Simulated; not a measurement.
# K4Ni4, r2SCAN with spin-orbit coupling: a self-consistent calculation at fixed positions

Program: an electronic-structure code (development build), plane waves with its own PAW datasets. The cell is a known structure type with other elements put in, at an estimated volume. It was generated, and needn't be a real material.

## Input

Lengths are in Å, energies in eV and positions fractional. Keys for the starting density, mixing and convergence are left out.

```yaml
crystal:
  lattice:
    - [2.421664, 4.194446, 0.0]
    - [-2.421664, 4.194446, 6.056895]
    - [4.843328, 0.0, 6.056895]
  atoms:
    - { symbol: K, position: [0.375, 0.2917, 0.9583] }
    - { symbol: K, position: [0.875, 0.7917, 0.4583] }
    - { symbol: K, position: [0.12495, 0.20835, 0.54165] }
    - { symbol: K, position: [0.62495, 0.70835, 0.04165] }
    - { symbol: Ni, position: [0.0, 0.0, 0.0], spin: 2, spin_axis: [0.62452, 0.0, 0.78101] }
    - { symbol: Ni, position: [0.5, 0.5, 0.5], spin: 2, spin_axis: [0.62452, 0.0, 0.78101] }
    - { symbol: Ni, position: [0.25, 0.75, 0.75], spin: 2, spin_axis: [0.62452, 0.0, 0.78101] }
    - { symbol: Ni, position: [0.75, 0.25, 0.25], spin: 2, spin_axis: [0.62452, 0.0, 0.78101] }
kpoints:
  mp_grid: { grid: [4, 3, 3], shift: [0.5, 0.0, 0.0] }
magnetization:
  noncollinear: true
  spin_orbit: true
scf:
  occupations: { method: fermi_dirac }
hamiltonian:
  pseudopotentials: { kind: paw_fr }
  xc: r2scan
basis:
  ecutwfc: 500
```

## Result

- Free energy: -29534.3971 eV per cell, -3691.7996 eV per atom (its zero depends on the PAW datasets)
- Energy extrapolated to zero smearing: -29534.2529 eV per cell
- Valence electrons: 108
- k-points at the start of the run: 36
- Spin: spinor wavefunctions
- Total spin moment of the cell: about (1.7, 0.0, 2.2) μB

Electrons near each atom are the smooth valence density's integral over a sphere (radii in Å: K 1.40, Ni 1.38). The spheres may overlap, only waves up to 11 Å⁻¹ are summed, and the values aren't ionic charges. The spin moments are the program's own, under a smooth weight round each atom that overlaps its neighbours', so an atom can show some of a neighbour's spin and they needn't add up to the total.

| Atom | Electrons | Spin moment (x, y, z), μB |
|---|---|---|
| K 1 | 7.90 | -0.01, 0.00, -0.01 |
| K 2 | 7.90 | -0.01, 0.00, -0.01 |
| K 3 | 7.90 | -0.01, 0.00, -0.01 |
| K 4 | 7.90 | -0.01, 0.00, -0.01 |
| Ni 5 | 17.11 | 0.50, 0.00, 0.63 |
| Ni 6 | 17.11 | 0.50, 0.00, 0.63 |
| Ni 7 | 17.12 | 0.48, 0.00, 0.60 |
| Ni 8 | 17.12 | 0.48, 0.00, 0.60 |

Long-wave Fourier components of the smooth valence density, as its integral over the cell times exp(-iG·r), in electrons:

| h k l | d, Å | Re | Im |
|---|---|---|---|
| 1 1 0 | 4.194 | 49.3 | 0.00 |
| 0 1 -1 | 4.194 | 49.3 | 0.00 |
| 1 0 1 | 4.194 | 49.3 | 0.00 |
| 1 0 -1 | 3.448 | -19.6 | 0.00 |
| 1 2 1 | 3.448 | 19.5 | 0.00 |
| 0 0 2 | 3.448 | 19.5 | 0.01 |
| 1 1 2 | 3.448 | -19.5 | -0.01 |
| 0 2 0 | 3.448 | -19.6 | 0.01 |
| 1 -1 0 | 3.448 | 19.6 | 0.01 |
| 0 2 2 | 3.028 | 34.1 | 0.00 |
| 1 -1 -2 | 2.455 | 56.9 | 0.00 |
| 1 3 2 | 2.455 | 57.0 | 0.00 |
| 0 1 3 | 2.455 | 57.0 | 0.00 |
| 0 3 1 | 2.455 | 56.9 | 0.00 |

This state isn't known to be the ground state.
